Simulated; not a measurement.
# Li2Nb2Se6, r2SCAN: a self-consistent calculation at fixed positions

Program: an electronic-structure code (development build), plane waves with its own PAW datasets. The cell is a known structure type with other elements put in, at an estimated volume. It was generated, and needn't be a real material.

## Input

Lengths are in Å, energies in eV and positions fractional. Keys for the starting density, mixing and convergence are left out.

```yaml
crystal:
  lattice:
    - [3.37994388, 5.85423236, 0.0]
    - [-3.37994388, 5.85423236, 0.0]
    - [-3.37994388, 1.95140709, 5.89904864]
  atoms:
    - { symbol: Li, position: [0.25, 0.5, 0.75], spin: 0.0 }
    - { symbol: Li, position: [0.75, 0.5, 0.25], spin: 0.0 }
    - { symbol: Nb, position: [0.0, 0.0, 0.0], spin: 1.0 }
    - { symbol: Nb, position: [0.5, 0.0, 0.5], spin: 1.0 }
    - { symbol: Se, position: [0.1435, 0.1065, 0.2499], spin: 0.0 }
    - { symbol: Se, position: [0.75, 0.8936, 0.2499], spin: 0.0 }
    - { symbol: Se, position: [0.3564, 0.5001, 0.2499], spin: 0.0 }
    - { symbol: Se, position: [0.8565, 0.8935, 0.7501], spin: 0.0 }
    - { symbol: Se, position: [0.25, 0.1064, 0.7501], spin: 0.0 }
    - { symbol: Se, position: [0.6436, 0.4999, 0.7501], spin: 0.0 }
kpoints:
  mp_grid: { grid: [3, 4, 3], shift: [0.0, 0.0, 0.0] }
magnetization:
  spin_polarized: true
scf:
  occupations: { method: fermi_dirac }
hamiltonian:
  pseudopotentials: { kind: paw }
  xc: r2scan
basis:
  ecutwfc: 500
```

## Result

- Free energy: -42414.5923 eV per cell, -4241.4592 eV per atom (its zero depends on the PAW datasets)
- Energy extrapolated to zero smearing: -42414.5457 eV per cell
- Valence electrons: 128
- k-points at the start of the run: 19
- Spin: collinear, with every site's spin moment under 0.01 μB

Electrons near each atom are the smooth valence density's integral over a sphere (radii in Å: Li 1.40, Nb 1.40, Se 1.40). The spheres may overlap, only waves up to 11 Å⁻¹ are summed, and the values aren't ionic charges.

| Atom | Electrons |
|---|---|
| Li 1 | 2.46 |
| Li 2 | 2.46 |
| Nb 3 | 11.29 |
| Nb 4 | 11.28 |
| Se 5 | 15.13 |
| Se 6 | 15.14 |
| Se 7 | 15.13 |
| Se 8 | 15.13 |
| Se 9 | 15.14 |
| Se 10 | 15.13 |

Long-wave Fourier components of the smooth valence density, as its integral over the cell times exp(-iG·r), in electrons:

| h k l | d, Å | Re | Im |
|---|---|---|---|
| 0 0 1 | 5.899 | 0.05 | 0.00 |
| 0 1 0 | 4.882 | 30.4 | 0.00 |
| 1 0 -1 | 4.882 | 30.4 | 0.00 |
| 1 1 1 | 4.882 | 30.4 | 0.00 |
| 1 0 1 | 3.530 | 5.76 | 0.00 |
| 1 1 -1 | 3.530 | 5.76 | 0.00 |
| 0 1 2 | 3.530 | 5.75 | 0.00 |
| 1 -1 -1 | 3.380 | -12.7 | 0.00 |
| 1 2 1 | 3.380 | -12.7 | 0.00 |
| 2 1 0 | 3.380 | -12.7 | 0.00 |
| 0 0 2 | 2.950 | -55.3 | 0.00 |
| 1 -1 0 | 2.933 | 47.5 | 0.00 |
| 1 2 0 | 2.933 | -47.5 | 0.00 |
| 1 -1 -2 | 2.933 | -47.5 | 0.00 |

This state isn't known to be the ground state.
